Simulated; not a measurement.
# AlCu2Mn, PBE: a self-consistent calculation at fixed positions

Program: an electronic-structure code (development build), plane waves with its own PAW datasets. The cell is strained, with displaced atoms. It was generated, and needn't be a real material.

## Input

Lengths are in Å, energies in eV and positions fractional. Keys for the starting density, mixing and convergence are left out.

```yaml
crystal:
  lattice:
    - [0.00131, 3.050354, 2.994434]
    - [3.058299, -0.012953, 3.008697]
    - [3.076698, 3.083016, -0.031352]
  atoms:
    - { symbol: Al, position: [0.994592, 0.022672, 0.975237] }
    - { symbol: Cu, position: [0.242105, 0.236866, 0.254213] }
    - { symbol: Cu, position: [0.753057, 0.741735, 0.764008] }
    - { symbol: Mn, position: [0.500394, 0.496826, 0.491513] }
kpoints:
  mp_grid: { grid: [5, 5, 5], shift: [0.0, 0.5, 0.0] }
magnetization:
  spin_polarized: false
scf:
  occupations: { method: cold, width: 0.0303 }
  lower_state_search: "off"
hamiltonian:
  pseudopotentials: { kind: paw }
  xc: pbe
basis:
  ecutwfc: 420
```

## Result

- Free energy: -17685.5819 eV per cell, -4421.3955 eV per atom (its zero depends on the PAW datasets)
- Energy extrapolated to zero smearing: -17685.5822 eV per cell
- Valence electrons: 56
- k-points at the start of the run: 63
- Spin: not polarised

Electrons near each atom are the smooth valence density's integral over a sphere (radii in Å: Al 1.40, Cu 1.40, Mn 1.40). The spheres may overlap, only waves up to 11 Å⁻¹ are summed, and the values aren't ionic charges.

| Atom | Electrons |
|---|---|
| Al 1 | 2.15 |
| Cu 2 | 18.59 |
| Cu 3 | 18.59 |
| Mn 4 | 14.38 |

Long-wave Fourier components of the smooth valence density, as its integral over the cell times exp(-iG·r), in electrons:

| h k l | d, Å | Re | Im |
|---|---|---|---|
| 0 0 1 | 3.556 | -9.57 | -0.51 |
| 0 1 0 | 3.528 | -10.1 | -0.34 |
| 1 1 1 | 3.507 | -13.0 | -0.83 |
| 1 0 0 | 3.506 | -9.42 | 0.08 |
| 1 0 1 | 3.073 | -18.3 | 1.90 |
| 0 1 1 | 3.067 | -18.3 | 0.49 |
| 1 1 0 | 3.017 | -18.1 | -2.29 |
| 1 1 2 | 2.178 | 31.9 | 0.22 |
| 0 1 -1 | 2.169 | 31.9 | 2.75 |
| 1 -1 0 | 2.164 | 32.0 | -1.45 |
| 1 0 -1 | 2.157 | 31.8 | 1.30 |
| 1 2 1 | 2.145 | 31.5 | 2.93 |
| 2 1 1 | 2.137 | 31.5 | 1.49 |
| 1 0 2 | 1.861 | -9.10 | -0.56 |

This state isn't known to be the ground state.
